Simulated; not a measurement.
# K4HgP2, PBEsol: a self-consistent calculation at fixed positions

Program: an electronic-structure code (development build), plane waves with its own PAW datasets. The cell matches entry 7222949 of the Crystallography Open Database, at 0.982 times its volume per atom.

## Input

Lengths are in Å, energies in eV and positions fractional. Keys for the starting density, mixing and convergence are left out.

```yaml
crystal:
  lattice:
    - [2.81841285, 1.62721471, 8.93814087]
    - [-2.81841285, 1.62721471, 8.93814087]
    - [0.0, -3.25441948, 8.93814087]
  atoms:
    - { symbol: K, position: [0.3891, 0.3891, 0.3891] }
    - { symbol: K, position: [0.6109, 0.6109, 0.6109] }
    - { symbol: Hg, position: [0.0, 0.0, 0.0] }
    - { symbol: P, position: [0.0883, 0.0883, 0.0883] }
    - { symbol: P, position: [0.9117, 0.9117, 0.9117] }
    - { symbol: K, position: [0.208, 0.208, 0.208] }
    - { symbol: K, position: [0.792, 0.792, 0.792] }
kpoints:
  mp_grid: { grid: [4, 4, 4], shift: [0.5, 0.5, 0.5] }
magnetization:
  spin_polarized: false
scf:
  occupations: { method: cold, width: 0.2183 }
  lower_state_search: "off"
hamiltonian:
  pseudopotentials: { kind: paw }
  xc: pbesol
basis:
  ecutwfc: 420
```

## Result

- Free energy: -21214.8301 eV per cell, -3030.6900 eV per atom (its zero depends on the PAW datasets)
- Energy extrapolated to zero smearing: -21214.8301 eV per cell
- Valence electrons: 66
- k-points at the start of the run: 10
- Spin: not polarised

Electrons near each atom are the smooth valence density's integral over a sphere (radii in Å: K 1.40, Hg 1.40, P 1.39). The spheres may overlap, only waves up to 11 Å⁻¹ are summed, and the values aren't ionic charges.

| Atom | Electrons |
|---|---|
| K 1 | 7.84 |
| K 2 | 7.84 |
| Hg 3 | 18.78 |
| P 4 | 4.41 |
| P 5 | 4.41 |
| K 6 | 7.84 |
| K 7 | 7.84 |

Long-wave Fourier components of the smooth valence density, as its integral over the cell times exp(-iG·r), in electrons:

| h k l | d, Å | Re | Im |
|---|---|---|---|
| 1 1 1 | 8.938 | 14.4 | 0.00 |
| 0 0 1 | 4.803 | 15.7 | 0.00 |
| 0 1 0 | 4.803 | 15.7 | 0.00 |
| 1 0 0 | 4.803 | 15.7 | 0.00 |
| 1 1 0 | 4.587 | 9.97 | 0.00 |
| 0 1 1 | 4.587 | 9.97 | 0.00 |
| 1 0 1 | 4.587 | 9.97 | 0.00 |
| 2 2 2 | 4.469 | 2.44 | 0.00 |
| 1 1 2 | 3.946 | 5.92 | 0.00 |
| 1 2 1 | 3.946 | 5.92 | 0.00 |
| 2 1 1 | 3.946 | 5.92 | 0.00 |
| 2 2 1 | 3.610 | 31.8 | 0.00 |
| 1 2 2 | 3.610 | 31.8 | 0.00 |
| 2 1 2 | 3.610 | 31.8 | 0.00 |

This state isn't known to be the ground state.
